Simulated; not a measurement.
# Sm3Ir2O10, PBE: a self-consistent calculation at fixed positions

Program: an electronic-structure code (development build), plane waves with its own PAW datasets. The cell is a known structure type with other elements put in, at an estimated volume. It was generated, and needn't be a real material.

## Input

Lengths are in Å, energies in eV and positions fractional. Keys for the starting density, mixing and convergence are left out.

```yaml
crystal:
  lattice:
    - [3.956466, 3.982472, 0.0]
    - [3.956466, -3.982472, 0.0]
    - [3.028179, 0.0, -6.275272]
  atoms:
    - { symbol: Sm, position: [0.5, 0.5, 0.0] }
    - { symbol: Sm, position: [0.24319, 0.75681, 0.5] }
    - { symbol: Sm, position: [0.75681, 0.24319, 0.5] }
    - { symbol: Ir, position: [0.13397, 0.13397, 0.82162] }
    - { symbol: Ir, position: [0.86603, 0.86603, 0.17838] }
    - { symbol: O, position: [0.86059, 0.86059, 0.8941] }
    - { symbol: O, position: [0.13941, 0.13941, 0.1059] }
    - { symbol: O, position: [0.37728, 0.90258, 0.78779] }
    - { symbol: O, position: [0.09742, 0.62272, 0.21221] }
    - { symbol: O, position: [0.62272, 0.09742, 0.21221] }
    - { symbol: O, position: [0.90258, 0.37728, 0.78779] }
    - { symbol: O, position: [0.40242, 0.40242, 0.71862] }
    - { symbol: O, position: [0.59758, 0.59758, 0.28138] }
    - { symbol: O, position: [0.17857, 0.17857, 0.52311] }
    - { symbol: O, position: [0.82143, 0.82143, 0.47689] }
kpoints:
  mp_grid: { grid: [4, 4, 3], shift: [0.0, 0.0, 0.5] }
magnetization:
  spin_polarized: false
scf:
  occupations: { method: fermi_dirac }
  lower_state_search: "off"
hamiltonian:
  pseudopotentials: { kind: paw }
  xc: pbe
total_charge: 2
basis:
  ecutwfc: 420
```

## Result

- Free energy: -54292.0532 eV per cell, -3619.4702 eV per atom (its zero depends on the PAW datasets)
- Energy extrapolated to zero smearing: -54290.9200 eV per cell
- Valence electrons: 140
- k-points at the start of the run: 17
- Spin: not polarised

Electrons near each atom are the smooth valence density's integral over a sphere (radii in Å: Sm 1.40, Ir 1.40, O 0.95). The spheres may overlap, only waves up to 11 Å⁻¹ are summed, and the values aren't ionic charges.

| Atom | Electrons |
|---|---|
| Sm 1 | 13.37 |
| Sm 2 | 13.39 |
| Sm 3 | 13.39 |
| Ir 4 | 16.83 |
| Ir 5 | 16.83 |
| O 6 | 5.61 |
| O 7 | 5.61 |
| O 8 | 5.59 |
| O 9 | 5.59 |
| O 10 | 5.59 |
| O 11 | 5.59 |
| O 12 | 5.67 |
| O 13 | 5.67 |
| O 14 | 5.60 |
| O 15 | 5.60 |

Long-wave Fourier components of the smooth valence density, as its integral over the cell times exp(-iG·r), in electrons:

| h k l | d, Å | Re | Im |
|---|---|---|---|
| 0 0 1 | 6.275 | 0.13 | 0.00 |
| 0 1 0 | 5.311 | 10.8 | 0.00 |
| 1 0 0 | 5.311 | 10.8 | 0.00 |
| 0 1 1 | 4.914 | 19.0 | 0.00 |
| 1 0 1 | 4.914 | 19.0 | 0.00 |
| 1 -1 0 | 3.982 | 23.6 | 0.00 |
| 1 1 1 | 3.914 | 17.7 | 0.00 |
| 1 1 0 | 3.563 | 19.2 | 0.00 |
| 0 1 -1 | 3.529 | -19.9 | 0.00 |
| 1 0 -1 | 3.529 | -19.9 | 0.00 |
| 1 -1 1 | 3.362 | 29.2 | 0.00 |
| 1 -1 -1 | 3.362 | 29.2 | 0.00 |
| 0 1 2 | 3.192 | -4.03 | 0.00 |
| 1 0 2 | 3.192 | -4.03 | 0.00 |

This state isn't known to be the ground state.
